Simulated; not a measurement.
# Co2Ta, revPBE: a self-consistent calculation at fixed positions

Program: an electronic-structure code (development build), plane waves with its own PAW datasets. The cell is a crystal's, with a point defect. It was generated, and needn't be a real material.

## Input

Lengths are in Å, energies in eV and positions fractional. Keys for the starting density, mixing and convergence are left out.

```yaml
crystal:
  lattice:
    - [0.040513, 3.036553, 3.106721]
    - [2.855776, 0.10557, 3.041665]
    - [2.869258, 2.984979, 0.092088]
  atoms:
    - { symbol: Co, position: [0.248541, 0.232264, 0.258288] }
    - { symbol: Co, position: [0.738672, 0.751111, 0.748355] }
    - { symbol: Ta, position: [0.504077, 0.473462, 0.512834] }
kpoints:
  mp_grid: { grid: [5, 5, 5], shift: [0.0, 0.5, 0.0] }
magnetization:
  spin_polarized: false
scf:
  occupations: { method: fermi_dirac }
  lower_state_search: "off"
hamiltonian:
  pseudopotentials: { kind: paw }
  xc: revpbe
basis:
  ecutwfc: 420
```

## Result

- Free energy: -20198.9531 eV per cell, -6732.9844 eV per atom (its zero depends on the PAW datasets)
- Energy extrapolated to zero smearing: -20198.9040 eV per cell
- Valence electrons: 47
- k-points at the start of the run: 63
- Spin: not polarised

Electrons near each atom are the smooth valence density's integral over a sphere (radii in Å: Co 1.39, Ta 1.40). The spheres may overlap, only waves up to 11 Å⁻¹ are summed, and the values aren't ionic charges.

| Atom | Electrons |
|---|---|
| Co 1 | 16.70 |
| Co 2 | 16.71 |
| Ta 3 | 11.33 |

Long-wave Fourier components of the smooth valence density, as its integral over the cell times exp(-iG·r), in electrons:

| h k l | d, Å | Re | Im |
|---|---|---|---|
| 1 1 1 | 3.483 | -7.49 | -0.45 |
| 1 0 0 | 3.418 | -8.27 | 0.16 |
| 0 0 1 | 3.347 | -8.06 | 0.61 |
| 0 1 0 | 3.325 | -5.52 | -1.12 |
| 1 1 0 | 3.025 | -18.6 | -1.39 |
| 1 0 1 | 2.955 | -18.5 | -1.18 |
| 0 1 1 | 2.842 | -18.3 | -0.23 |
| 2 1 1 | 2.171 | 24.4 | 2.42 |
| 1 2 1 | 2.080 | 23.2 | 3.27 |
| 1 1 2 | 2.067 | 23.4 | 0.93 |
| 1 0 -1 | 2.062 | 23.3 | 1.40 |
| 0 1 -1 | 2.060 | 23.0 | 2.31 |
| 1 -1 0 | 2.030 | 22.8 | -0.91 |
| 2 2 1 | 1.844 | -2.30 | -0.50 |

This state isn't known to be the ground state.
